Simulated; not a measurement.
# IrBaO3, r2SCAN0: a self-consistent calculation at fixed positions

Program: an electronic-structure code (development build), plane waves with its own PAW datasets. The cell is strained, with displaced atoms. It was generated, and needn't be a real material.

## Input

Lengths are in Å, energies in eV and positions fractional. Keys for the starting density, mixing and convergence are left out.

```yaml
crystal:
  lattice:
    - [4.09136, 0.009263, 0.004788]
    - [0.009263, 4.067164, -0.003858]
    - [0.004788, -0.003858, 4.036627]
  atoms:
    - { symbol: Ir, position: [0.013913, 0.95902, 0.965819] }
    - { symbol: Ba, position: [0.496682, 0.498721, 0.513335] }
    - { symbol: O, position: [0.500194, 0.0171, 0.015944] }
    - { symbol: O, position: [0.977435, 0.526951, 0.015285] }
    - { symbol: O, position: [0.945463, 0.98856, 0.490332] }
kpoints:
  mp_grid: { grid: [3, 3, 3], shift: [0, 0, 0] }
magnetization:
  spin_polarized: false
scf:
  occupations: { method: fermi_dirac, width: 0.0321 }
hamiltonian:
  pseudopotentials: { kind: paw }
  xc: r2scan0
basis:
  ecutwfc: 500
```

## Result

The hybrid ran on the mesh above. Its free energy and density were then corrected to a 5×5×5 mesh, by adding the change that an r2SCAN run showed between the two meshes.

- Free energy: -19613.4449 eV per cell, -3922.6890 eV per atom (its zero depends on the PAW datasets)
- Valence electrons: 45
- k-points at the start of the run: 14
- Spin: not polarised

Electrons near each atom are the smooth valence density's integral over a sphere (radii in Å: Ir 1.40, Ba 1.40, O 0.95). The spheres may overlap, only waves up to 11 Å⁻¹ are summed, and the values aren't ionic charges.

| Atom | Electrons |
|---|---|
| Ir 1 | 16.51 |
| Ba 2 | 7.39 |
| O 3 | 5.72 |
| O 4 | 5.84 |
| O 5 | 5.75 |

Long-wave Fourier components of the smooth valence density, as its integral over the cell times exp(-iG·r), in electrons:

| h k l | d, Å | Re | Im |
|---|---|---|---|
| 1 0 0 | 4.091 | 11.7 | 1.31 |
| 0 1 0 | 4.067 | 11.8 | 3.77 |
| 0 0 1 | 4.037 | 11.8 | 1.71 |
| 1 1 0 | 2.891 | 7.72 | 4.08 |
| 1 -1 0 | 2.878 | 7.59 | -3.80 |
| 1 0 1 | 2.877 | 8.43 | -0.09 |
| 1 0 -1 | 2.870 | 7.64 | -3.12 |
| 0 1 -1 | 2.868 | 8.09 | 0.92 |
| 0 1 1 | 2.862 | 7.06 | 3.70 |
| 1 1 1 | 2.351 | -5.56 | 2.48 |
| 1 1 -1 | 2.350 | -5.25 | -2.09 |
| 1 -1 1 | 2.347 | -5.27 | -2.90 |
| 1 -1 -1 | 2.340 | -6.22 | -7.13 |
| 2 0 0 | 2.046 | 15.3 | 1.83 |

This state isn't known to be the ground state.
